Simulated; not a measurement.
# Au3K2, PBE: a self-consistent calculation at fixed positions

Program: an electronic-structure code (development build), plane waves with its own PAW datasets. The cell is strained, with displaced atoms. It was generated, and needn't be a real material.

## Input

Lengths are in Å, energies in eV and positions fractional. Keys for the starting density, mixing and convergence are left out.

```yaml
crystal:
  lattice:
    - [0.00327, 5.496268, 0.212419]
    - [4.940067, 0.002875, 0.122127]
    - [2.346359, 2.557968, -4.656631]
  atoms:
    - { symbol: Au, position: [0.994147, 0.996464, 0.000251] }
    - { symbol: Au, position: [0.260383, 0.498841, 0.997993] }
    - { symbol: Au, position: [0.741287, 0.490584, 0.007602] }
    - { symbol: K, position: [0.682842, 0.193301, 0.614964] }
    - { symbol: K, position: [0.30352, 0.801572, 0.397205] }
kpoints:
  mp_grid: { grid: [4, 4, 4], shift: [0.5, 0.5, 0.5] }
magnetization:
  spin_polarized: false
scf:
  occupations: { method: fermi_dirac }
  lower_state_search: "off"
hamiltonian:
  pseudopotentials: { kind: paw }
  xc: pbe
basis:
  ecutwfc: 420
```

## Result

- Free energy: -42525.0980 eV per cell, -8505.0196 eV per atom (its zero depends on the PAW datasets)
- Energy extrapolated to zero smearing: -42525.0742 eV per cell
- Valence electrons: 75
- k-points at the start of the run: 32
- Spin: not polarised

Electrons near each atom are the smooth valence density's integral over a sphere (radii in Å: Au 1.40, K 1.40). The spheres may overlap, only waves up to 11 Å⁻¹ are summed, and the values aren't ionic charges.

| Atom | Electrons |
|---|---|
| Au 1 | 17.81 |
| Au 2 | 17.85 |
| Au 3 | 17.85 |
| K 4 | 7.88 |
| K 5 | 7.88 |

Long-wave Fourier components of the smooth valence density, as its integral over the cell times exp(-iG·r), in electrons:

| h k l | d, Å | Re | Im |
|---|---|---|---|
| 1 0 0 | 4.933 | 8.68 | 0.37 |
| 0 0 1 | 4.808 | 36.3 | -0.17 |
| 1 0 1 | 4.611 | 10.3 | 0.54 |
| 0 1 0 | 4.484 | -10.7 | -0.60 |
| 0 1 1 | 4.303 | -10.5 | -0.26 |
| 1 -1 0 | 3.672 | 2.83 | -0.15 |
| 1 1 1 | 3.665 | 3.39 | 0.56 |
| 1 1 0 | 3.050 | 21.7 | 1.22 |
| 1 -1 -1 | 2.939 | 20.5 | 0.64 |
| 1 -1 1 | 2.898 | 19.3 | 0.06 |
| 1 0 -1 | 2.867 | 17.6 | 1.08 |
| 1 1 2 | 2.796 | 19.1 | 0.48 |
| 0 1 -1 | 2.753 | -18.6 | -1.26 |
| 2 0 1 | 2.742 | -1.40 | 1.81 |

This state isn't known to be the ground state.
